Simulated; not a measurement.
# Se2K3NaN8, PBE: a self-consistent calculation at fixed positions

Program: an electronic-structure code (development build), plane waves with its own PAW datasets. The cell is a known structure type with other elements put in, then strained and with its atoms displaced. It was generated, and needn't be a real material.

## Input

Lengths are in Å, energies in eV and positions fractional. Keys for the starting density, mixing and convergence are left out.

```yaml
crystal:
  lattice:
    - [6.158289, -9.1e-05, -0.127305]
    - [-3.079223, 5.064543, -0.009311]
    - [-0.162785, -0.107732, 7.828276]
  atoms:
    - { symbol: Se, position: [0.327358, 0.664884, 0.266797] }
    - { symbol: Se, position: [0.658582, 0.32769, 0.733394] }
    - { symbol: K, position: [0.341996, 0.664471, 0.826303] }
    - { symbol: K, position: [0.674158, 0.336811, 0.179093] }
    - { symbol: K, position: [0.981725, 0.989408, 0.497226] }
    - { symbol: Na, position: [0.009634, 0.001693, 0.00683] }
    - { symbol: "N", position: [0.349658, 0.667276, 0.4903] }
    - { symbol: "N", position: [0.672259, 0.330673, 0.510682] }
    - { symbol: "N", position: [0.186103, 0.380985, 0.188146] }
    - { symbol: "N", position: [0.62156, 0.804424, 0.184517] }
    - { symbol: "N", position: [0.185001, 0.81408, 0.192849] }
    - { symbol: "N", position: [0.365897, 0.162209, 0.801399] }
    - { symbol: "N", position: [0.818653, 0.639965, 0.813185] }
    - { symbol: "N", position: [0.821316, 0.1919, 0.80025] }
kpoints:
  mp_grid: { grid: [4, 4, 3], shift: [0.0, 0.5, 0.0] }
magnetization:
  spin_polarized: false
scf:
  occupations: { method: fermi_dirac }
  lower_state_search: "off"
hamiltonian:
  pseudopotentials: { kind: paw }
  xc: pbe
basis:
  ecutwfc: 420
```

## Result

- Free energy: -20091.5862 eV per cell, -1435.1133 eV per atom (its zero depends on the PAW datasets)
- Energy extrapolated to zero smearing: -20091.3075 eV per cell
- Valence electrons: 108
- k-points at the start of the run: 24
- Spin: not polarised

Electrons near each atom are the smooth valence density's integral over a sphere (radii in Å: Se 1.40, K 1.40, Na 1.40, N 1.02). The spheres may overlap, only waves up to 11 Å⁻¹ are summed, and the values aren't ionic charges.

| Atom | Electrons |
|---|---|
| Se 1 | 18.14 |
| Se 2 | 17.78 |
| K 3 | 7.85 |
| K 4 | 7.86 |
| K 5 | 7.80 |
| Na 6 | 8.39 |
| N 7 | 4.66 |
| N 8 | 4.66 |
| N 9 | 5.09 |
| N 10 | 4.77 |
| N 11 | 4.92 |
| N 12 | 4.86 |
| N 13 | 4.80 |
| N 14 | 4.85 |

Long-wave Fourier components of the smooth valence density, as its integral over the cell times exp(-iG·r), in electrons:

| h k l | d, Å | Re | Im |
|---|---|---|---|
| 0 0 1 | 7.821 | 5.23 | -0.37 |
| 1 -1 0 | 5.261 | -9.32 | 0.28 |
| 1 0 0 | 5.257 | -9.41 | -0.01 |
| 0 1 0 | 5.063 | -8.73 | 0.83 |
| 1 0 -1 | 4.468 | 25.3 | -0.01 |
| 1 -1 -1 | 4.408 | -16.9 | -0.89 |
| 1 -1 1 | 4.324 | 24.7 | -0.13 |
| 0 1 -1 | 4.306 | -17.6 | -0.78 |
| 1 0 1 | 4.265 | -16.4 | -2.94 |
| 0 1 1 | 4.197 | 24.6 | 1.69 |
| 0 0 2 | 3.910 | -27.8 | -0.96 |
| 1 0 -2 | 3.216 | 15.1 | 1.24 |
| 1 -1 -2 | 3.170 | 29.0 | 0.95 |
| 0 1 -2 | 3.138 | 28.6 | 1.20 |

This state isn't known to be the ground state.
